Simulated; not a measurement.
# Si4Fe2, a composed functional: a self-consistent calculation at fixed positions

Program: an electronic-structure code (development build), plane waves with its own PAW datasets. The cell is a known structure type with other elements put in, then strained and with its atoms displaced. It was generated, and needn't be a real material.

## Input

Lengths are in Å, energies in eV and positions fractional. Keys for the starting density, mixing and convergence are left out.

```yaml
crystal:
  lattice:
    - [-2.755933, 2.805355, 2.523022]
    - [2.699917, -2.673725, 2.304154]
    - [2.810348, 2.72814, -2.36949]
  atoms:
    - { symbol: Si, position: [0.648736, 0.19843, 0.898249] }
    - { symbol: Si, position: [0.190087, 0.329334, 0.507264] }
    - { symbol: Si, position: [0.326643, 0.830258, 0.120609] }
    - { symbol: Si, position: [0.838242, 0.650579, 0.553547] }
    - { symbol: Fe, position: [0.261833, 0.289295, 0.016848] }
    - { symbol: Fe, position: [0.789173, 0.743335, 0.981835] }
kpoints:
  mp_grid: { grid: [3, 3, 3], shift: [0, 0, 0] }
magnetization:
  spin_polarized: false
scf:
  occupations: { method: methfessel_paxton, width: 0.1788 }
hamiltonian:
  pseudopotentials: { kind: paw }
  xc: { exchange: pbe, correlation: pbe, exx: { coeff: 0.234 } }
basis:
  ecutwfc: 420
```

## Result

The hybrid ran on the mesh above. Its free energy and density were then corrected to a 5×5×5 mesh, by adding the change that a PBE run showed between the two meshes.

- Free energy: -11501.3916 eV per cell, -1916.8986 eV per atom (its zero depends on the PAW datasets)
- Valence electrons: 48
- k-points at the start of the run: 14
- Spin: not polarised

Electrons near each atom are the smooth valence density's integral over a sphere (radii in Å: Si 1.40, Fe 1.40). The spheres may overlap, only waves up to 11 Å⁻¹ are summed, and the values aren't ionic charges.

| Atom | Electrons |
|---|---|
| Si 1 | 3.97 |
| Si 2 | 3.65 |
| Si 3 | 3.92 |
| Si 4 | 3.94 |
| Fe 5 | 16.89 |
| Fe 6 | 17.06 |

Long-wave Fourier components of the smooth valence density, as its integral over the cell times exp(-iG·r), in electrons:

| h k l | d, Å | Re | Im |
|---|---|---|---|
| 0 0 1 | 3.942 | 25.4 | 0.69 |
| 1 -1 0 | 3.862 | 23.6 | -2.39 |
| 1 0 0 | 3.737 | 1.94 | -0.63 |
| 1 0 -1 | 3.672 | 4.36 | -0.88 |
| 0 1 0 | 3.585 | -4.17 | 0.19 |
| 0 1 -1 | 3.537 | 0.26 | 0.65 |
| 1 -1 1 | 2.763 | 20.2 | -1.13 |
| 1 -1 -1 | 2.754 | 18.3 | -1.81 |
| 1 1 -1 | 2.410 | -17.7 | 5.55 |
| 1 0 1 | 2.249 | -1.40 | 0.18 |
| 2 -1 0 | 2.239 | 6.40 | -1.30 |
| 2 -1 -1 | 2.222 | 7.25 | -1.72 |
| 0 1 1 | 2.212 | -4.12 | 0.38 |
| 1 0 -2 | 2.207 | 5.87 | -0.90 |

This state isn't known to be the ground state.
